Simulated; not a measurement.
# Mn2O2Br2, PBE: a self-consistent calculation at fixed positions

Program: an electronic-structure code (development build), plane waves with its own PAW datasets. The cell is a known structure type with other elements put in, then strained and with its atoms displaced. It was generated, and needn't be a real material.

## Input

Lengths are in Å, energies in eV and positions fractional. Keys for the starting density, mixing and convergence are left out.

```yaml
crystal:
  lattice:
    - [3.968066, 0.04072, 0.03605]
    - [0.04072, 3.686721, -0.059306]
    - [0.067861, -0.111638, 7.210207]
  atoms:
    - { symbol: Mn, position: [0.012525, 0.502545, 0.155785] }
    - { symbol: Mn, position: [0.470698, 0.979081, 0.834083] }
    - { symbol: O, position: [0.020487, 0.973226, 0.997263] }
    - { symbol: O, position: [0.528818, 0.514109, 0.976014] }
    - { symbol: Br, position: [0.008043, 0.520763, 0.64983] }
    - { symbol: Br, position: [0.466952, 0.02448, 0.368104] }
kpoints:
  mp_grid: { grid: [5, 5, 3], shift: [0.0, 0.5, 0.0] }
magnetization:
  spin_polarized: false
scf:
  occupations: { method: fermi_dirac }
  lower_state_search: "off"
hamiltonian:
  pseudopotentials: { kind: paw }
  xc: pbe
basis:
  ecutwfc: 420
```

## Result

- Free energy: -14493.4161 eV per cell, -2415.5693 eV per atom (its zero depends on the PAW datasets)
- Energy extrapolated to zero smearing: -14493.1645 eV per cell
- Valence electrons: 56
- k-points at the start of the run: 38
- Spin: not polarised

Electrons near each atom are the smooth valence density's integral over a sphere (radii in Å: Mn 1.40, O 0.95, Br 1.40). The spheres may overlap, only waves up to 11 Å⁻¹ are summed, and the values aren't ionic charges.

| Atom | Electrons |
|---|---|
| Mn 1 | 13.83 |
| Mn 2 | 14.02 |
| O 3 | 5.46 |
| O 4 | 5.46 |
| Br 5 | 5.97 |
| Br 6 | 5.95 |

Long-wave Fourier components of the smooth valence density, as its integral over the cell times exp(-iG·r), in electrons:

| h k l | d, Å | Re | Im |
|---|---|---|---|
| 0 0 1 | 7.207 | 18.5 | 1.85 |
| 1 0 0 | 3.967 | 0.29 | -3.93 |
| 0 1 0 | 3.685 | -0.16 | 2.89 |
| 0 0 2 | 3.603 | -1.65 | 1.17 |
| 1 0 1 | 3.503 | 1.54 | -14.3 |
| 1 0 -1 | 3.448 | 0.51 | 13.0 |
| 0 1 -1 | 3.324 | 1.01 | -10.4 |
| 0 1 1 | 3.239 | -2.77 | 14.5 |
| 1 1 0 | 2.729 | -15.4 | -2.77 |
| 1 0 2 | 2.693 | 1.74 | -21.1 |
| 1 -1 0 | 2.671 | -15.5 | -2.40 |
| 1 0 -2 | 2.642 | -0.19 | 23.4 |
| 0 1 -2 | 2.618 | 0.02 | -19.6 |
| 1 1 -1 | 2.562 | -2.61 | -2.57 |

This state isn't known to be the ground state.
